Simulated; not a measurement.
# VO6Ba2Gd, PBE: a self-consistent calculation at fixed positions

Program: an electronic-structure code (development build), plane waves with its own PAW datasets. The cell is a known structure type with other elements put in, then strained and with its atoms displaced. It was generated, and needn't be a real material.

## Input

Lengths are in Å, energies in eV and positions fractional. Keys for the starting density, mixing and convergence are left out.

```yaml
crystal:
  lattice:
    - [0.018403, 6.0067, 0.023012]
    - [5.849537, 0.018403, 0.014571]
    - [2.923644, 2.996243, -4.269547]
  atoms:
    - { symbol: V, position: [0.525841, 0.477952, 0.999029] }
    - { symbol: O, position: [0.296594, 0.24632, 0.004192] }
    - { symbol: O, position: [0.230917, 0.699702, 0.002369] }
    - { symbol: O, position: [0.71752, 0.742671, 0.003001] }
    - { symbol: O, position: [0.759911, 0.294953, 0.99744] }
    - { symbol: Ba, position: [0.741844, 0.251283, 0.504669] }
    - { symbol: Ba, position: [0.236807, 0.74427, 0.51679] }
    - { symbol: O, position: [0.269834, 0.26893, 0.466784] }
    - { symbol: O, position: [0.739747, 0.7405, 0.541908] }
    - { symbol: Gd, position: [0.01295, 0.993296, 0.991553] }
kpoints:
  mp_grid: { grid: [4, 4, 4], shift: [0.0, 0.0, 0.5] }
magnetization:
  spin_polarized: false
scf:
  occupations: { method: fermi_dirac }
  lower_state_search: "off"
hamiltonian:
  pseudopotentials: { kind: paw }
  xc: pbe
basis:
  ecutwfc: 420
```

## Result

- Free energy: -27554.3249 eV per cell, -2755.4325 eV per atom (its zero depends on the PAW datasets)
- Energy extrapolated to zero smearing: -27553.8854 eV per cell
- Valence electrons: 87
- k-points at the start of the run: 32
- Spin: not polarised

Electrons near each atom are the smooth valence density's integral over a sphere (radii in Å: V 1.40, O 0.95, Ba 1.40, Gd 1.40). The spheres may overlap, only waves up to 11 Å⁻¹ are summed, and the values aren't ionic charges.

| Atom | Electrons |
|---|---|
| V 1 | 13.27 |
| O 2 | 5.64 |
| O 3 | 5.62 |
| O 4 | 5.64 |
| O 5 | 5.71 |
| Ba 6 | 7.36 |
| Ba 7 | 7.37 |
| O 8 | 5.63 |
| O 9 | 5.62 |
| Gd 10 | 16.07 |

Long-wave Fourier components of the smooth valence density, as its integral over the cell times exp(-iG·r), in electrons:

| h k l | d, Å | Re | Im |
|---|---|---|---|
| 1 0 0 | 4.938 | 1.23 | 0.65 |
| 1 0 1 | 4.902 | 0.61 | 1.45 |
| 0 1 0 | 4.843 | -0.89 | -0.78 |
| 0 1 1 | 4.822 | -1.36 | -0.01 |
| 0 0 1 | 4.288 | 22.9 | 1.58 |
| 1 1 1 | 4.204 | 22.1 | -0.25 |
| 1 -1 0 | 4.178 | 22.0 | -6.08 |
| 1 1 0 | 3.015 | 16.3 | 0.97 |
| 2 0 1 | 3.003 | 17.3 | -3.71 |
| 1 -1 -1 | 2.995 | 16.0 | -4.34 |
| 1 -1 1 | 2.990 | 16.1 | -3.96 |
| 1 1 2 | 2.989 | 16.5 | 2.14 |
| 0 2 1 | 2.925 | 16.9 | 1.95 |
| 1 0 -1 | 2.589 | 3.19 | 0.05 |

This state isn't known to be the ground state.
